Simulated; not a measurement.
# V2As2, PBE: a self-consistent calculation at fixed positions

Program: an electronic-structure code (development build), plane waves with its own PAW datasets. The cell is a known structure type with other elements put in, at an estimated volume. It was generated, and needn't be a real material.

## Input

Lengths are in Å, energies in eV and positions fractional. Keys for the starting density, mixing and convergence are left out.

```yaml
crystal:
  lattice:
    - [2.57174938, 2.57174938, 0.0]
    - [-2.57174938, 2.57174938, 0.0]
    - [0.0, 0.0, 5.14349876]
  atoms:
    - { symbol: V, position: [0.0, 0.0, 0.0], spin: 2.0 }
    - { symbol: V, position: [0.5, 0.5, 0.5], spin: 2.0 }
    - { symbol: As, position: [0.0, 0.0, 0.5] }
    - { symbol: As, position: [0.5, 0.5, 0.0] }
kpoints:
  mp_grid: { grid: [5, 5, 4], shift: [0.5, 0.5, 0.5] }
magnetization:
  spin_polarized: true
scf:
  occupations: { method: gaussian, width: 0.0401 }
hamiltonian:
  pseudopotentials: { kind: paw }
  xc: pbe
basis:
  ecutwfc: 420
```

## Result

- Free energy: -15537.8040 eV per cell, -3884.4510 eV per atom (its zero depends on the PAW datasets)
- Energy extrapolated to zero smearing: -15537.8025 eV per cell
- Valence electrons: 56
- k-points at the start of the run: 12
- Spin: collinear
- Total spin moment of the cell: about 3.6 μB

Electrons near each atom are the smooth valence density's integral over a sphere (radii in Å: V 1.40, As 1.40). The spheres may overlap, only waves up to 11 Å⁻¹ are summed, and the values aren't ionic charges. The spin moments are the program's own, from other spheres that don't overlap.

| Atom | Electrons | Spin moment, μB |
|---|---|---|
| V 1 | 12.16 | 1.70 |
| V 2 | 12.16 | 1.70 |
| As 3 | 14.33 | -0.11 |
| As 4 | 14.33 | -0.11 |

Long-wave Fourier components of the smooth valence density, as the integral over the cell of the density times exp(-iG·r), in electrons:

| h k l | d, Å | Re | Im |
|---|---|---|---|
| 0 1 1 | 2.970 | -3.47 | 0.00 |
| 0 1 -1 | 2.970 | -3.47 | 0.00 |
| 1 0 1 | 2.970 | -3.47 | 0.00 |
| 1 0 -1 | 2.970 | -3.47 | 0.00 |
| 0 0 2 | 2.572 | 32.7 | 0.00 |
| 1 1 0 | 2.572 | 32.7 | 0.00 |
| 1 -1 0 | 2.572 | 32.7 | 0.00 |
| 0 2 0 | 1.819 | 23.1 | 0.00 |
| 1 1 2 | 1.819 | 23.1 | 0.00 |
| 1 1 -2 | 1.819 | 23.1 | 0.00 |
| 1 -1 2 | 1.819 | 23.1 | 0.00 |
| 1 -1 -2 | 1.819 | 23.1 | 0.00 |
| 2 0 0 | 1.819 | 23.1 | 0.00 |
| 0 1 3 | 1.551 | -2.53 | 0.00 |

This state isn't known to be the ground state.
